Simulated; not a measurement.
# Co2TaGa, revPBE with spin-orbit coupling: a self-consistent calculation at fixed positions

Program: an electronic-structure code (development build), plane waves with its own PAW datasets. The cell matches entry 1524886 of the Crystallography Open Database, at 0.982 times its volume per atom.

## Input

Lengths are in Å, energies in eV and positions fractional. Keys for the starting density, mixing and convergence are left out.

```yaml
crystal:
  lattice:
    - [0.0, 2.943538, 2.943538]
    - [2.943538, 0.0, 2.943538]
    - [2.943538, 2.943538, 0.0]
  atoms:
    - { symbol: Co, position: [0.25, 0.25, 0.25] }
    - { symbol: Co, position: [0.75, 0.75, 0.75] }
    - { symbol: Ta, position: [0.5, 0.5, 0.5] }
    - { symbol: Ga, position: [0.0, 0.0, 0.0] }
kpoints:
  mp_grid: { grid: [5, 5, 5], shift: [0.0, 0.0, 0.0] }
magnetization:
  noncollinear: true
  spin_orbit: true
scf:
  occupations: { method: fermi_dirac }
hamiltonian:
  pseudopotentials: { kind: paw_fr }
  xc: revpbe
basis:
  ecutwfc: 420
```

## Result

- Free energy: -24011.7252 eV per cell, -6002.9313 eV per atom (its zero depends on the PAW datasets)
- Energy extrapolated to zero smearing: -24011.6468 eV per cell
- Valence electrons: 60
- k-points at the start of the run: 10
- Spin: spinor wavefunctions, with every site's spin moment under 0.01 μB

Electrons near each atom are the smooth valence density's integral over a sphere (radii in Å: Co 1.39, Ta 1.40, Ga 1.40). The spheres may overlap, only waves up to 11 Å⁻¹ are summed, and the values aren't ionic charges.

| Atom | Electrons |
|---|---|
| Co 1 | 17.24 |
| Co 2 | 17.24 |
| Ta 3 | 11.62 |
| Ga 4 | 12.64 |

Long-wave Fourier components of the smooth valence density, as the integral over the cell of the density times exp(-iG·r), in electrons:

| h k l | d, Å | Re | Im |
|---|---|---|---|
| 0 1 0 | 3.399 | 2.20 | 0.00 |
| 1 0 0 | 3.399 | 2.20 | 0.00 |
| 0 0 1 | 3.399 | 2.20 | 0.00 |
| 1 1 1 | 3.399 | 2.20 | 0.00 |
| 0 1 1 | 2.943 | -9.65 | 0.00 |
| 1 0 1 | 2.943 | -9.65 | 0.00 |
| 1 1 0 | 2.943 | -9.65 | 0.00 |
| 0 1 -1 | 2.081 | 30.6 | 0.00 |
| 1 0 -1 | 2.081 | 30.6 | 0.00 |
| 1 1 2 | 2.081 | 30.6 | 0.00 |
| 1 2 1 | 2.081 | 30.6 | 0.00 |
| 1 -1 0 | 2.081 | 30.6 | 0.00 |
| 2 1 1 | 2.081 | 30.6 | 0.00 |
| 0 2 1 | 1.775 | 3.67 | 0.00 |

A later search on this cell and these settings reached a state 36 meV per atom lower, so the state above isn't the ground state.
